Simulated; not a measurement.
# Rh2As4Ce2, r2SCAN +U: a self-consistent calculation at fixed positions

Program: an electronic-structure code (development build), plane waves with its own PAW datasets. The cell is a known structure type with other elements put in, then strained and with its atoms displaced. It was generated, and needn't be a real material.

## Input

Lengths are in Å, energies in eV and positions fractional. Keys for the starting density, mixing and convergence are left out.

```yaml
crystal:
  lattice:
    - [3.94008, -0.001428, 0.010736]
    - [-0.001428, 3.922101, 0.010768]
    - [0.027713, 0.027795, 10.106174]
  atoms:
    - { symbol: Rh, position: [0.734878, 0.208271, 0.99833] }
    - { symbol: Rh, position: [0.23887, 0.790008, 0.991658] }
    - { symbol: As, position: [0.280838, 0.220941, 0.173933] }
    - { symbol: As, position: [0.788119, 0.759316, 0.825411] }
    - { symbol: Ce, position: [0.242704, 0.258224, 0.727438] }
    - { symbol: Ce, position: [0.761495, 0.754892, 0.272349] }
    - { symbol: As, position: [0.741362, 0.257398, 0.491075] }
    - { symbol: As, position: [0.252837, 0.803814, 0.503813] }
kpoints:
  mp_grid: { grid: [5, 5, 2], shift: [0.0, 0.0, 0.0] }
magnetization:
  spin_polarized: false
scf:
  occupations: { method: fermi_dirac }
hamiltonian:
  pseudopotentials: { kind: paw }
  xc: r2scan
  hubbard:
    projectors: all-electron-ortho-atomic
    sites: [{ species: As, l: p, u_eff: 7.11 }]
basis:
  ecutwfc: 500
```

## Result

- Free energy: -45455.2841 eV per cell, -5681.9105 eV per atom (its zero depends on the PAW datasets)
- Energy extrapolated to zero smearing: -45455.1283 eV per cell
- Valence electrons: 118
- k-points at the start of the run: 26
- Spin: not polarised

Electrons near each atom are the smooth valence density's integral over a sphere (radii in Å: Rh 1.40, As 1.40, Ce 1.40). The spheres may overlap, only waves up to 11 Å⁻¹ are summed, and the values aren't ionic charges.

| Atom | Electrons |
|---|---|
| Rh 1 | 16.32 |
| Rh 2 | 16.34 |
| As 3 | 14.45 |
| As 4 | 14.50 |
| Ce 5 | 9.33 |
| Ce 6 | 9.32 |
| As 7 | 14.19 |
| As 8 | 14.19 |

Eigenvalues of the Hubbard occupation matrices (for one spin):

- As 3 4p: 0.62 0.64 0.64
- As 4 4p: 0.61 0.62 0.65
- As 7 4p: 0.46 0.52 0.76
- As 8 4p: 0.46 0.51 0.76

Long-wave Fourier components of the smooth valence density, as its integral over the cell times exp(-iG·r), in electrons:

| h k l | d, Å | Re | Im |
|---|---|---|---|
| 0 0 1 | 10.106 | 13.9 | 0.58 |
| 0 0 2 | 5.053 | 23.3 | 2.53 |
| 1 0 0 | 3.940 | 0.16 | -0.17 |
| 0 1 0 | 3.922 | 12.6 | -0.45 |
| 1 0 1 | 3.678 | -5.73 | 4.21 |
| 1 0 -1 | 3.664 | 7.01 | -4.36 |
| 0 1 1 | 3.663 | -5.14 | -0.77 |
| 0 1 -1 | 3.650 | 13.8 | 2.09 |
| 0 0 3 | 3.369 | -15.2 | 1.08 |
| 1 0 2 | 3.115 | -21.7 | 3.63 |
| 0 1 2 | 3.107 | -11.4 | -1.52 |
| 1 0 -2 | 3.099 | 17.9 | -3.67 |
| 0 1 -2 | 3.090 | 25.6 | 0.12 |
| 1 -1 0 | 2.781 | -11.9 | -10.6 |

This state isn't known to be the ground state.
